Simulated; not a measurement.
# LaPd3, r2SCAN: a self-consistent calculation at fixed positions

Program: an electronic-structure code (development build), plane waves with its own PAW datasets. The cell matches entry 1523422 of the Crystallography Open Database, at 1.012 times its volume per atom.

## Input

Lengths are in Å, energies in eV and positions fractional. Keys for the starting density, mixing and convergence are left out.

```yaml
crystal:
  lattice:
    - [4.24463588, 0.0, 0.0]
    - [0.0, 4.24463588, 0.0]
    - [0.0, 0.0, 4.24463588]
  atoms:
    - { symbol: La, position: [0.0, 0.0, 0.0] }
    - { symbol: Pd, position: [0.0, 0.5, 0.5] }
    - { symbol: Pd, position: [0.5, 0.0, 0.5] }
    - { symbol: Pd, position: [0.5, 0.5, 0.0] }
kpoints:
  mp_grid: { grid: [4, 4, 4], shift: [0.5, 0.5, 0.5] }
magnetization:
  spin_polarized: false
scf:
  occupations: { method: fermi_dirac }
  lower_state_search: "off"
hamiltonian:
  pseudopotentials: { kind: paw }
  xc: r2scan
basis:
  ecutwfc: 500
```

## Result

- Free energy: -27225.1399 eV per cell, -6806.2850 eV per atom (its zero depends on the PAW datasets)
- Energy extrapolated to zero smearing: -27225.1009 eV per cell
- Valence electrons: 65
- k-points at the start of the run: 4
- Spin: not polarised

Electrons near each atom are the smooth valence density's integral over a sphere (radii in Å: La 1.40, Pd 1.40). The spheres may overlap, only waves up to 11 Å⁻¹ are summed, and the values aren't ionic charges.

| Atom | Electrons |
|---|---|
| La 1 | 8.35 |
| Pd 2 | 17.30 |
| Pd 3 | 17.30 |
| Pd 4 | 17.30 |

Long-wave Fourier components of the smooth valence density, as its integral over the cell times exp(-iG·r), in electrons:

| h k l | d, Å | Re | Im |
|---|---|---|---|
| 0 0 1 | 4.245 | -8.09 | 0.00 |
| 0 1 0 | 4.245 | -8.09 | 0.00 |
| 1 0 0 | 4.245 | -8.09 | 0.00 |
| 0 1 1 | 3.001 | -7.68 | 0.00 |
| 0 1 -1 | 3.001 | -7.68 | 0.00 |
| 1 0 1 | 3.001 | -7.68 | 0.00 |
| 1 0 -1 | 3.001 | -7.68 | 0.00 |
| 1 1 0 | 3.001 | -7.68 | 0.00 |
| 1 -1 0 | 3.001 | -7.68 | 0.00 |
| 1 1 1 | 2.451 | 31.6 | 0.00 |
| 1 1 -1 | 2.451 | 31.6 | 0.00 |
| 1 -1 1 | 2.451 | 31.6 | 0.00 |
| 1 -1 -1 | 2.451 | 31.6 | 0.00 |
| 0 0 2 | 2.122 | 26.0 | 0.00 |

This state isn't known to be the ground state.
